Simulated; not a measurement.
# Ce2Pd6B2, PBE: a self-consistent calculation at fixed positions

Program: an electronic-structure code (development build), plane waves with its own PAW datasets. The cell is strained, with displaced atoms. It was generated, and needn't be a real material.

## Input

Lengths are in Å, energies in eV and positions fractional. Keys for the starting density, mixing and convergence are left out.

```yaml
crystal:
  lattice:
    - [8.443867, -0.129411, -0.039889]
    - [-0.064705, 4.288656, -0.02699]
    - [-0.019944, -0.02699, 4.252484]
  atoms:
    - { symbol: Ce, position: [0.022302, 0.972519, 0.019691] }
    - { symbol: Ce, position: [0.48433, 0.024585, 0.993154] }
    - { symbol: Pd, position: [0.976778, 0.527722, 0.463015] }
    - { symbol: Pd, position: [0.500096, 0.523389, 0.497503] }
    - { symbol: Pd, position: [0.243444, 0.977768, 0.465112] }
    - { symbol: Pd, position: [0.740541, 0.034257, 0.477601] }
    - { symbol: Pd, position: [0.237678, 0.411552, 0.930338] }
    - { symbol: Pd, position: [0.742774, 0.541689, 0.010337] }
    - { symbol: B, position: [0.252613, 0.531318, 0.481595] }
    - { symbol: B, position: [0.76559, 0.49146, 0.540721] }
kpoints:
  mp_grid: { grid: [2, 4, 4], shift: [0.5, 0.5, 0.0] }
magnetization:
  spin_polarized: false
scf:
  occupations: { method: fermi_dirac }
  lower_state_search: "off"
hamiltonian:
  pseudopotentials: { kind: paw }
  xc: pbe
basis:
  ecutwfc: 420
```

## Result

- Free energy: -55303.0357 eV per cell, -5530.3036 eV per atom (its zero depends on the PAW datasets)
- Energy extrapolated to zero smearing: -55302.8037 eV per cell
- Valence electrons: 138
- k-points at the start of the run: 16
- Spin: not polarised

Electrons near each atom are the smooth valence density's integral over a sphere (radii in Å: Ce 1.40, Pd 1.40, B 1.15). The spheres may overlap, only waves up to 11 Å⁻¹ are summed, and the values aren't ionic charges.

| Atom | Electrons |
|---|---|
| Ce 1 | 9.55 |
| Ce 2 | 9.45 |
| Pd 3 | 17.78 |
| Pd 4 | 17.54 |
| Pd 5 | 17.77 |
| Pd 6 | 17.54 |
| Pd 7 | 17.71 |
| Pd 8 | 17.55 |
| B 9 | 3.28 |
| B 10 | 3.59 |

Long-wave Fourier components of the smooth valence density, as its integral over the cell times exp(-iG·r), in electrons:

| h k l | d, Å | Re | Im |
|---|---|---|---|
| 1 0 0 | 8.441 | 0.22 | 0.00 |
| 0 1 0 | 4.287 | -16.0 | 0.09 |
| 0 0 1 | 4.252 | -18.9 | -3.83 |
| 2 0 0 | 4.220 | -19.0 | -2.39 |
| 1 -1 0 | 3.870 | 5.21 | -7.32 |
| 1 0 -1 | 3.812 | -4.35 | 1.15 |
| 1 0 1 | 3.783 | 6.12 | -5.69 |
| 1 1 0 | 3.776 | -6.16 | -3.34 |
| 2 -1 0 | 3.054 | -11.8 | -11.4 |
| 0 1 -1 | 3.038 | -11.9 | -0.12 |
| 2 0 -1 | 3.010 | -11.1 | -1.03 |
| 0 1 1 | 3.000 | -4.93 | -10.9 |
| 2 0 1 | 2.981 | -9.48 | -7.64 |
| 2 1 0 | 2.963 | -14.0 | 3.62 |

This state isn't known to be the ground state.
